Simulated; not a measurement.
# Bi2Ag2K4, a composed functional: a self-consistent calculation at fixed positions

Program: an electronic-structure code (development build), plane waves with its own PAW datasets. The cell is strained, with displaced atoms. It was generated, and needn't be a real material.

## Input

Lengths are in Å, energies in eV and positions fractional. Keys for the starting density, mixing and convergence are left out.

```yaml
crystal:
  lattice:
    - [5.014045, 4.059639, 0.085433]
    - [5.089879, -4.155201, 0.048283]
    - [-0.080154, -0.028062, -6.153514]
  atoms:
    - { symbol: Bi, position: [0.191097, 0.824339, 0.792145] }
    - { symbol: Bi, position: [0.826838, 0.233517, 0.24222] }
    - { symbol: Ag, position: [0.494752, 0.498638, 0.00375] }
    - { symbol: Ag, position: [0.533288, 0.54563, 0.494395] }
    - { symbol: K, position: [0.686335, 0.04355, 0.74025] }
    - { symbol: K, position: [0.336442, 0.99419, 0.255034] }
    - { symbol: K, position: [0.996485, 0.696055, 0.294437] }
    - { symbol: K, position: [0.035798, 0.330088, 0.717105] }
kpoints:
  mp_grid: { grid: [3, 3, 3], shift: [0.5, 0.5, 0.5] }
magnetization:
  spin_polarized: false
scf:
  occupations: { method: cold, width: 0.2321 }
  lower_state_search: "off"
hamiltonian:
  pseudopotentials: { kind: paw }
  xc: { exchange: { pbe: 0.57, rpbe: 0.43 }, correlation: pbesol }
basis:
  ecutwfc: 420
```

## Result

- Free energy: -46218.7791 eV per cell, -5777.3474 eV per atom (its zero depends on the PAW datasets)
- Energy extrapolated to zero smearing: -46218.7791 eV per cell
- Valence electrons: 104
- k-points at the start of the run: 14
- Spin: not polarised

Electrons near each atom are the smooth valence density's integral over a sphere (radii in Å: Bi 1.40, Ag 1.40, K 1.40). The spheres may overlap, only waves up to 11 Å⁻¹ are summed, and the values aren't ionic charges.

| Atom | Electrons |
|---|---|
| Bi 1 | 12.97 |
| Bi 2 | 12.98 |
| Ag 3 | 17.99 |
| Ag 4 | 17.96 |
| K 5 | 7.88 |
| K 6 | 7.89 |
| K 7 | 7.88 |
| K 8 | 7.89 |

Long-wave Fourier components of the smooth valence density, as the integral over the cell of the density times exp(-iG·r), in electrons:

| h k l | d, Å | Re | Im |
|---|---|---|---|
| 0 1 0 | 6.432 | -17.9 | 2.17 |
| 1 0 0 | 6.314 | -15.2 | 1.37 |
| 0 0 1 | 6.152 | -0.31 | -1.30 |
| 1 1 0 | 5.050 | 42.0 | -10.5 |
| 0 1 -1 | 4.467 | 8.16 | -6.28 |
| 1 0 -1 | 4.460 | -11.7 | -6.38 |
| 0 1 1 | 4.425 | -5.40 | 0.35 |
| 1 0 1 | 4.355 | 7.68 | -5.44 |
| 1 -1 0 | 4.107 | 3.14 | -0.75 |
| 1 1 -1 | 3.955 | 10.9 | 6.57 |
| 1 1 1 | 3.854 | 1.91 | 6.13 |
| 1 -1 -1 | 3.431 | 7.06 | -2.65 |
| 1 -1 1 | 3.401 | -8.64 | -1.37 |
| 0 2 0 | 3.216 | 14.0 | -3.13 |

This state isn't known to be the ground state.
